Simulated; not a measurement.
# S2PrRb, r2SCAN +U: a self-consistent calculation at fixed positions

Program: an electronic-structure code (development build), plane waves with its own PAW datasets. The cell is a known structure type with other elements put in, at an estimated volume. It was generated, and needn't be a real material.

## Input

Lengths are in Å, energies in eV and positions fractional. Keys for the starting density, mixing and convergence are left out.

```yaml
crystal:
  lattice:
    - [4.247286, 0.0, 0.0]
    - [-2.123643, 3.678259, 0.0]
    - [-2.123643, 1.226086, 7.694572]
  atoms:
    - { symbol: S, position: [0.23421, 0.76579, 0.70263] }
    - { symbol: S, position: [0.76579, 0.23421, 0.29737] }
    - { symbol: Pr, position: [0.5, 0.5, 0.5] }
    - { symbol: Rb, position: [0.0, 0.0, 0.0] }
kpoints:
  mp_grid: { grid: [5, 5, 3], shift: [0.0, 0.0, 0.0] }
magnetization:
  spin_polarized: false
scf:
  occupations: { method: cold, width: 0.1139 }
hamiltonian:
  pseudopotentials: { kind: paw }
  xc: r2scan
  hubbard:
    projectors: all-electron-ortho-atomic
    sites: [{ species: Pr, l: f, u_eff: 4.01 }]
basis:
  ecutwfc: 500
```

## Result

- Free energy: -12044.6561 eV per cell, -3011.1640 eV per atom (its zero depends on the PAW datasets)
- Energy extrapolated to zero smearing: -12044.6561 eV per cell
- Valence electrons: 34
- k-points at the start of the run: 24
- Spin: not polarised

Electrons near each atom are the smooth valence density's integral over a sphere (radii in Å: S 1.32, Pr 1.40, Rb 1.40). The spheres may overlap, only waves up to 11 Å⁻¹ are summed, and the values aren't ionic charges.

| Atom | Electrons |
|---|---|
| S 1 | 5.37 |
| S 2 | 5.37 |
| Pr 3 | 10.26 |
| Rb 4 | 7.48 |

Eigenvalues of the Hubbard occupation matrices (for one spin):

- Pr 3 4f: 0.00 0.00 0.01 0.02 0.02 0.02 1.00

Long-wave Fourier components of the smooth valence density, as its integral over the cell times exp(-iG·r), in electrons:

| h k l | d, Å | Re | Im |
|---|---|---|---|
| 0 0 1 | 7.695 | -6.52 | 0.00 |
| 0 0 2 | 3.847 | 6.48 | 0.00 |
| 1 0 0 | 3.632 | -1.06 | 0.00 |
| 1 -1 -1 | 3.632 | -1.06 | 0.00 |
| 0 1 0 | 3.632 | -1.06 | 0.00 |
| 1 0 -1 | 3.505 | 5.01 | 0.00 |
| 1 -1 0 | 3.505 | 5.01 | 0.00 |
| 0 1 1 | 3.505 | 5.01 | 0.00 |
| 1 0 1 | 3.102 | 15.5 | 0.00 |
| 1 -1 -2 | 3.102 | 15.5 | 0.00 |
| 0 1 -1 | 3.102 | 15.5 | 0.00 |
| 0 1 2 | 2.877 | 1.08 | 0.00 |
| 1 0 -2 | 2.877 | 1.08 | 0.00 |
| 1 -1 1 | 2.877 | 1.08 | 0.00 |

This state isn't known to be the ground state.
